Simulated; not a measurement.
# NiBr2O5H4SrK, a composed functional: a self-consistent calculation at fixed positions

Program: an electronic-structure code (development build), plane waves with its own PAW datasets. The cell is a stack of two films. It was generated, and needn't be a real material.

## Input

Lengths are in Å, energies in eV and positions fractional. Keys for the starting density, mixing and convergence are left out.

```yaml
crystal:
  lattice:
    - [4.002927, 0.000104, -0.009289]
    - [0.27024, 5.05444, -0.025308]
    - [-0.024896, -0.052711, 10.739127]
  atoms:
    - { symbol: Ni, position: [0.837193, 0.994963, 0.502457] }
    - { symbol: Br, position: [0.136046, 0.365524, 0.080219] }
    - { symbol: Br, position: [0.349408, 0.786279, 0.371107] }
    - { symbol: O, position: [0.800465, 0.270067, 0.366333] }
    - { symbol: O, position: [0.687169, 0.885401, 0.072985] }
    - { symbol: H, position: [0.671646, 0.458232, 0.379573] }
    - { symbol: H, position: [0.843365, 0.285855, 0.261515] }
    - { symbol: H, position: [0.807255, 0.680618, 0.059985] }
    - { symbol: H, position: [0.604494, 0.849428, 0.171548] }
    - { symbol: Sr, position: [0.020425, 0.197696, 0.865977] }
    - { symbol: K, position: [0.508194, 0.692915, 0.683251] }
    - { symbol: O, position: [0.527189, 0.695251, 0.855899] }
    - { symbol: O, position: [0.016146, 0.69352, 0.68459] }
    - { symbol: O, position: [0.503884, 0.193677, 0.680903] }
kpoints:
  mp_grid: { grid: [5, 4, 2], shift: [0.0, 0.0, 0.5] }
magnetization:
  spin_polarized: true
scf:
  occupations: { method: fermi_dirac }
hamiltonian:
  pseudopotentials: { kind: paw }
  xc: { exchange: { pbe: 0.21, rpbe: 0.79 }, correlation: pbesol }
basis:
  ecutwfc: 420
```

## Result

- Free energy: -19446.3671 eV per cell, -1389.0262 eV per atom (its zero depends on the PAW datasets)
- Energy extrapolated to zero smearing: -19446.2897 eV per cell
- Valence electrons: 85
- k-points at the start of the run: 20
- Spin: collinear
- Total spin moment of the cell: about 4.5 μB

Electrons near each atom are the smooth valence density's integral over a sphere (radii in Å: Ni 1.38, Br 1.40, O 0.95, H 0.66, Sr 1.40, K 1.40). The spheres may overlap, only waves up to 11 Å⁻¹ are summed, and the values aren't ionic charges. The spin moments are the program's own, from other spheres that don't overlap.

| Atom | Electrons | Spin moment, μB |
|---|---|---|
| Ni 1 | 16.91 | 1.42 |
| Br 2 | 6.23 | 0.03 |
| Br 3 | 6.08 | 0.09 |
| O 4 | 5.81 | 0.03 |
| O 5 | 5.71 | 0.04 |
| H 6 | 0.85 | 0.00 |
| H 7 | 0.69 | 0.00 |
| H 8 | 0.76 | 0.00 |
| H 9 | 0.73 | 0.00 |
| Sr 10 | 8.06 | 0.00 |
| K 11 | 8.82 | 0.14 |
| O 12 | 5.42 | 0.92 |
| O 13 | 5.47 | 0.51 |
| O 14 | 5.38 | 0.81 |

Long-wave Fourier components of the smooth valence density, as its integral over the cell times exp(-iG·r), in electrons:

| h k l | d, Å | Re | Im |
|---|---|---|---|
| 0 0 1 | 10.739 | -12.8 | 12.6 |
| 0 0 2 | 5.369 | 6.59 | -0.06 |
| 0 1 0 | 5.054 | 14.3 | 5.19 |
| 0 1 -1 | 4.590 | -7.46 | -0.78 |
| 0 1 1 | 4.556 | -19.2 | -4.59 |
| 1 0 0 | 3.997 | 2.28 | 17.7 |
| 1 0 -1 | 3.751 | -5.86 | -7.05 |
| 1 0 1 | 3.741 | 0.01 | -16.2 |
| 0 1 -2 | 3.698 | 9.62 | -2.35 |
| 0 1 2 | 3.662 | 23.9 | -2.40 |
| 0 0 3 | 3.580 | -0.17 | -13.4 |
| 1 1 0 | 3.220 | 6.03 | 3.03 |
| 1 0 -2 | 3.213 | 11.4 | 8.87 |
| 1 0 2 | 3.200 | 11.0 | 16.0 |

This state isn't known to be the ground state.
